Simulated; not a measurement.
# Ge2Lu2Au2, r2SCAN: a self-consistent calculation at fixed positions

Program: an electronic-structure code (development build), plane waves with its own PAW datasets. The cell is strained, with displaced atoms. It was generated, and needn't be a real material.

## Input

Lengths are in Å, energies in eV and positions fractional. Keys for the starting density, mixing and convergence are left out.

```yaml
crystal:
  lattice:
    - [4.498788, -0.06201, 0.105261]
    - [-2.303097, 3.862605, -0.084132]
    - [0.171058, -0.059112, 7.369068]
  atoms:
    - { symbol: Ge, position: [0.39881, 0.777908, 0.286538] }
    - { symbol: Ge, position: [0.694872, 0.346193, 0.795516] }
    - { symbol: Lu, position: [0.988857, 0.985774, 0.004311] }
    - { symbol: Lu, position: [0.969994, 0.995102, 0.493977] }
    - { symbol: Au, position: [0.369258, 0.707869, 0.659912] }
    - { symbol: Au, position: [0.609498, 0.284067, 0.207476] }
kpoints:
  mp_grid: { grid: [5, 5, 3], shift: [0.0, 0.0, 0.5] }
magnetization:
  spin_polarized: false
scf:
  occupations: { method: fermi_dirac }
  lower_state_search: "off"
hamiltonian:
  pseudopotentials: { kind: paw }
  xc: r2scan
basis:
  ecutwfc: 500
```

## Result

- Free energy: -64422.4864 eV per cell, -10737.0811 eV per atom (its zero depends on the PAW datasets)
- Energy extrapolated to zero smearing: -64422.4701 eV per cell
- Valence electrons: 116
- k-points at the start of the run: 38
- Spin: not polarised

Electrons near each atom are the smooth valence density's integral over a sphere (radii in Å: Ge 1.40, Lu 1.40, Au 1.40). The spheres may overlap, only waves up to 11 Å⁻¹ are summed, and the values aren't ionic charges.

| Atom | Electrons |
|---|---|
| Ge 1 | 13.73 |
| Ge 2 | 12.98 |
| Lu 3 | 22.79 |
| Lu 4 | 22.91 |
| Au 5 | 18.03 |
| Au 6 | 18.30 |

Long-wave Fourier components of the smooth valence density, as the integral over the cell of the density times exp(-iG·r), in electrons:

| h k l | d, Å | Re | Im |
|---|---|---|---|
| 0 0 1 | 7.362 | -4.05 | -3.76 |
| 1 -1 0 | 3.923 | 10.4 | 0.74 |
| 1 0 0 | 3.831 | 5.40 | 7.44 |
| 0 1 0 | 3.830 | 27.7 | 3.96 |
| 0 0 2 | 3.681 | 1.72 | -8.31 |
| 1 -1 1 | 3.534 | -3.12 | -16.4 |
| 1 0 1 | 3.443 | 4.09 | 15.1 |
| 0 1 -1 | 3.419 | 3.51 | -4.94 |
| 1 -1 -1 | 3.395 | 7.55 | -16.5 |
| 0 1 1 | 3.377 | -5.62 | -22.5 |
| 1 0 -1 | 3.355 | 2.61 | 3.49 |
| 1 -1 2 | 2.751 | 53.9 | 9.34 |
| 1 0 2 | 2.697 | 44.9 | 5.37 |
| 0 1 -2 | 2.675 | 33.7 | 2.93 |

This state isn't known to be the ground state.
